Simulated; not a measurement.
# TiS2Li, a composed functional: a self-consistent calculation at fixed positions

Program: an electronic-structure code (development build), plane waves with its own PAW datasets. The cell is strained, with displaced atoms. It was generated, and needn't be a real material.

## Input

Lengths are in Å, energies in eV and positions fractional. Keys for the starting density, mixing and convergence are left out.

```yaml
crystal:
  lattice:
    - [3.330055, 0.006187, 0.003028]
    - [-1.659669, 2.878618, -0.009151]
    - [0.005064, -0.014747, 5.586651]
  atoms:
    - { symbol: Ti, position: [0.980881, 0.985549, 5.3e-05], spin: 1.0 }
    - { symbol: S, position: [0.290213, 0.614557, 0.236804] }
    - { symbol: S, position: [0.656171, 0.350984, 0.738615] }
    - { symbol: Li, position: [0.070428, 0.04499, 0.497521] }
kpoints:
  mp_grid: { grid: [6, 6, 3], shift: [0, 0, 0] }
magnetization:
  spin_polarized: true
scf:
  occupations: { method: gaussian, width: 0.151 }
hamiltonian:
  pseudopotentials: { kind: paw }
  xc: { preset: r2scan0, exx: 0.098 }
basis:
  ecutwfc: 500
```

## Result

- Free energy: -4526.0783 eV per cell, -1131.5196 eV per atom (its zero depends on the PAW datasets)
- Energy extrapolated to zero smearing: -4526.0753 eV per cell
- Valence electrons: 27
- k-points at the start of the run: 56
- Spin: collinear
- Total spin moment of the cell: about 0.7 μB

Electrons near each atom are the smooth valence density's integral over a sphere (radii in Å: Ti 1.40, S 1.32, Li 1.40). The spheres may overlap, only waves up to 11 Å⁻¹ are summed, and the values aren't ionic charges. The spin moments are the program's own, from other spheres that don't overlap.

| Atom | Electrons | Spin moment, μB |
|---|---|---|
| Ti 1 | 11.40 | 0.49 |
| S 2 | 5.72 | 0.00 |
| S 3 | 5.64 | -0.01 |
| Li 4 | 3.54 | 0.01 |

Long-wave Fourier components of the smooth valence density, as its integral over the cell times exp(-iG·r), in electrons:

| h k l | d, Å | Re | Im |
|---|---|---|---|
| 0 0 1 | 5.587 | 7.64 | -0.02 |
| 1 0 0 | 2.888 | 6.67 | -0.32 |
| 0 1 0 | 2.882 | 5.42 | -0.26 |
| 1 -1 0 | 2.879 | 6.91 | -0.21 |
| 0 0 2 | 2.793 | 3.93 | -0.69 |
| 1 0 -1 | 2.567 | 8.31 | 1.88 |
| 0 1 -1 | 2.567 | 1.78 | 1.00 |
| 1 0 1 | 2.564 | 1.27 | 0.60 |
| 1 -1 1 | 2.563 | 8.18 | 0.93 |
| 0 1 1 | 2.555 | 7.38 | 1.57 |
| 1 -1 -1 | 2.555 | 1.05 | 0.55 |
| 0 1 -2 | 2.011 | 7.30 | -0.07 |
| 1 -1 2 | 2.009 | 6.98 | 0.09 |
| 1 0 -2 | 2.009 | 6.83 | -0.09 |

This state isn't known to be the ground state. A hybrid can settle in a wrong state on a partly filled d or f shell, so these values are doubtful.
